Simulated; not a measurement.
# LuB2Co3, a composed functional: a self-consistent calculation at fixed positions

Program: an electronic-structure code (development build), plane waves with its own PAW datasets. The cell is a slab in vacuum. It was generated, and needn't be a real material.

## Input

Lengths are in Å, energies in eV and positions fractional. Keys for the starting density, mixing and convergence are left out.

```yaml
crystal:
  lattice:
    - [2.933206, 0.0, 0.0]
    - [-0.046083, 4.789896, 0.0]
    - [0.0, 0.0, 15.07617]
  atoms:
    - { symbol: Lu, position: [0.031349, 0.977124, 0.051638] }
    - { symbol: B, position: [0.979988, 0.432051, 0.135057] }
    - { symbol: B, position: [0.961704, 0.908383, 0.234956] }
    - { symbol: Co, position: [0.408503, 0.661712, 0.188423] }
    - { symbol: Co, position: [0.479826, 0.209722, 0.166978] }
    - { symbol: Co, position: [0.486633, 0.420246, 0.035293] }
kpoints:
  mp_grid: { grid: [6, 4, 1], shift: [0.5, 0.0, 0.0] }
magnetization:
  spin_polarized: false
scf:
  occupations: { method: gaussian, width: 0.1729 }
  lower_state_search: "off"
hamiltonian:
  pseudopotentials: { kind: paw }
  xc: { exchange: { b88: 0.56, rpw86: 0.44 }, correlation: lyp }
basis:
  ecutwfc: 420
```

## Result

- Free energy: -30510.1701 eV per cell, -5085.0283 eV per atom (its zero depends on the PAW datasets)
- Energy extrapolated to zero smearing: -30510.1247 eV per cell
- Valence electrons: 82
- k-points at the start of the run: 12
- Spin: not polarised

Electrons near each atom are the smooth valence density's integral over a sphere (radii in Å: Lu 1.40, B 1.15, Co 1.39). The spheres may overlap, only waves up to 11 Å⁻¹ are summed, and the values aren't ionic charges.

| Atom | Electrons |
|---|---|
| Lu 1 | 23.32 |
| B 2 | 3.60 |
| B 3 | 2.65 |
| Co 4 | 17.51 |
| Co 5 | 17.76 |
| Co 6 | 17.03 |

Long-wave Fourier components of the smooth valence density, as its integral over the cell times exp(-iG·r), in electrons:

| h k l | d, Å | Re | Im |
|---|---|---|---|
| 0 0 1 | 15.076 | 56.4 | -46.6 |
| 0 0 2 | 7.538 | 10.5 | -49.2 |
| 0 0 3 | 5.025 | -7.65 | -20.2 |
| 0 1 0 | 4.790 | 3.31 | -5.78 |
| 0 1 1 | 4.565 | 3.65 | -7.07 |
| 0 1 -1 | 4.565 | 5.48 | -7.11 |
| 0 1 2 | 4.043 | 1.28 | -9.61 |
| 0 1 -2 | 4.043 | 11.9 | -3.72 |
| 0 0 4 | 3.769 | 7.09 | -2.42 |
| 0 1 3 | 3.467 | -2.60 | -9.40 |
| 0 1 -3 | 3.467 | 12.6 | 7.80 |
| 0 0 5 | 3.015 | 22.9 | -13.2 |
| 0 1 4 | 2.962 | -4.50 | -7.17 |
| 0 1 -4 | 2.962 | 0.73 | 15.8 |

This state isn't known to be the ground state.
